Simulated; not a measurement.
# Al2Pr2F8, PBE: a self-consistent calculation at fixed positions

Program: an electronic-structure code (development build), plane waves with its own PAW datasets. The cell is a known structure type with other elements put in, then strained and with its atoms displaced. It was generated, and needn't be a real material.

## Input

Lengths are in Å, energies in eV and positions fractional. Keys for the starting density, mixing and convergence are left out.

```yaml
crystal:
  lattice:
    - [3.810671, 0.024094, 0.020638]
    - [1.85549, -7.807842, 0.011837]
    - [-0.030061, 0.001069, -5.528091]
  atoms:
    - { symbol: Al, position: [0.582826, 0.82384, 0.741626] }
    - { symbol: Al, position: [0.446915, 0.148495, 0.223755] }
    - { symbol: Pr, position: [0.1813, 0.627367, 0.265301] }
    - { symbol: Pr, position: [0.83839, 0.377616, 0.757854] }
    - { symbol: F, position: [0.653812, 0.65143, 0.968025] }
    - { symbol: F, position: [0.323537, 0.32621, 0.491944] }
    - { symbol: F, position: [0.369144, 0.311934, 0.963804] }
    - { symbol: F, position: [0.633587, 0.663171, 0.494639] }
    - { symbol: F, position: [0.091644, 0.83188, 0.78123] }
    - { symbol: F, position: [0.921399, 0.185758, 0.247239] }
    - { symbol: F, position: [0.517067, 0.997931, 0.006079] }
    - { symbol: F, position: [0.497289, 0.006222, 0.506422] }
kpoints:
  mp_grid: { grid: [5, 3, 3], shift: [0.0, 0.5, 0.5] }
magnetization:
  spin_polarized: false
scf:
  occupations: { method: fermi_dirac }
  lower_state_search: "off"
hamiltonian:
  pseudopotentials: { kind: paw }
  xc: pbe
basis:
  ecutwfc: 420
```

## Result

- Free energy: -21420.7948 eV per cell, -1785.0662 eV per atom (its zero depends on the PAW datasets)
- Energy extrapolated to zero smearing: -21420.3200 eV per cell
- Valence electrons: 88
- k-points at the start of the run: 23
- Spin: not polarised

Electrons near each atom are the smooth valence density's integral over a sphere (radii in Å: Al 1.40, Pr 1.40, F 0.96). The spheres may overlap, only waves up to 11 Å⁻¹ are summed, and the values aren't ionic charges.

| Atom | Electrons |
|---|---|
| Al 1 | 3.37 |
| Al 2 | 3.69 |
| Pr 3 | 10.61 |
| Pr 4 | 10.61 |
| F 5 | 6.79 |
| F 6 | 6.75 |
| F 7 | 6.80 |
| F 8 | 6.81 |
| F 9 | 6.76 |
| F 10 | 6.76 |
| F 11 | 6.81 |
| F 12 | 6.75 |

Long-wave Fourier components of the smooth valence density, as its integral over the cell times exp(-iG·r), in electrons:

| h k l | d, Å | Re | Im |
|---|---|---|---|
| 0 1 0 | 7.819 | -7.25 | -1.03 |
| 0 0 1 | 5.528 | 0.77 | 2.14 |
| 0 1 -1 | 4.515 | 2.15 | 0.61 |
| 0 1 1 | 4.513 | 0.32 | -1.09 |
| 0 2 0 | 3.910 | -8.18 | -1.49 |
| 1 0 0 | 3.713 | -10.1 | -0.60 |
| 1 1 0 | 3.691 | -8.78 | -1.58 |
| 0 2 -1 | 3.193 | 21.2 | 0.98 |
| 0 2 1 | 3.191 | -22.1 | 1.52 |
| 1 0 -1 | 3.097 | 5.40 | 3.18 |
| 1 -1 0 | 3.095 | -1.90 | -0.08 |
| 1 1 -1 | 3.085 | -4.02 | 1.74 |
| 1 0 1 | 3.067 | -4.73 | 1.38 |
| 1 2 0 | 3.058 | -1.06 | 5.87 |

This state isn't known to be the ground state.
